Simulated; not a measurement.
# Pb2F2Al2, r2SCAN with spin-orbit coupling: a self-consistent calculation at fixed positions

Program: an electronic-structure code (development build), plane waves with its own PAW datasets. The cell is a known structure type with other elements put in, at an estimated volume. It was generated, and needn't be a real material.

## Input

Lengths are in Å, energies in eV and positions fractional. Keys for the starting density, mixing and convergence are left out.

```yaml
crystal:
  lattice:
    - [3.874244, 0.0, 0.0]
    - [0.0, 3.874244, 0.0]
    - [0.0, 0.0, 6.830359]
  atoms:
    - { symbol: Pb, position: [0.25, 0.25, 0.2058] }
    - { symbol: Pb, position: [0.75, 0.75, 0.7942] }
    - { symbol: F, position: [0.25, 0.75, 0.0] }
    - { symbol: F, position: [0.75, 0.25, 0.0] }
    - { symbol: Al, position: [0.25, 0.25, 0.6497] }
    - { symbol: Al, position: [0.75, 0.75, 0.3503] }
kpoints:
  mp_grid: { grid: [5, 5, 3], shift: [0.0, 0.0, 0.5] }
magnetization:
  noncollinear: true
  spin_orbit: true
scf:
  occupations: { method: cold, width: 0.0981 }
hamiltonian:
  pseudopotentials: { kind: paw_fr }
  xc: r2scan
basis:
  ecutwfc: 500
```

## Result

- Free energy: -26471.5193 eV per cell, -4411.9199 eV per atom (its zero depends on the PAW datasets)
- Energy extrapolated to zero smearing: -26471.5209 eV per cell
- Valence electrons: 48
- k-points at the start of the run: 12
- Spin: spinor wavefunctions, with every site's spin moment under 0.01 μB

Electrons near each atom are the smooth valence density's integral over a sphere (radii in Å: Pb 1.40, F 0.96, Al 1.40). The spheres may overlap, only waves up to 11 Å⁻¹ are summed, and the values aren't ionic charges.

| Atom | Electrons |
|---|---|
| Pb 1 | 12.10 |
| Pb 2 | 12.10 |
| F 3 | 6.77 |
| F 4 | 6.77 |
| Al 5 | 1.89 |
| Al 6 | 1.89 |

Long-wave Fourier components of the smooth valence density, as its integral over the cell times exp(-iG·r), in electrons:

| h k l | d, Å | Re | Im |
|---|---|---|---|
| 0 0 1 | 6.830 | 17.4 | 0.00 |
| 0 0 2 | 3.415 | -3.41 | 0.00 |
| 0 1 1 | 3.370 | -14.9 | 0.00 |
| 0 1 -1 | 3.370 | 14.9 | 0.00 |
| 1 0 1 | 3.370 | -14.9 | 0.00 |
| 1 0 -1 | 3.370 | 14.9 | 0.00 |
| 1 1 0 | 2.740 | -3.48 | 0.00 |
| 1 -1 0 | 2.740 | 3.48 | 0.00 |
| 0 1 2 | 2.562 | -6.86 | 0.00 |
| 0 1 -2 | 2.562 | 6.86 | 0.00 |
| 1 0 2 | 2.562 | -6.86 | 0.00 |
| 1 0 -2 | 2.562 | 6.86 | 0.00 |
| 1 1 1 | 2.543 | 6.72 | 0.00 |
| 1 1 -1 | 2.543 | 6.72 | 0.00 |

This state isn't known to be the ground state.
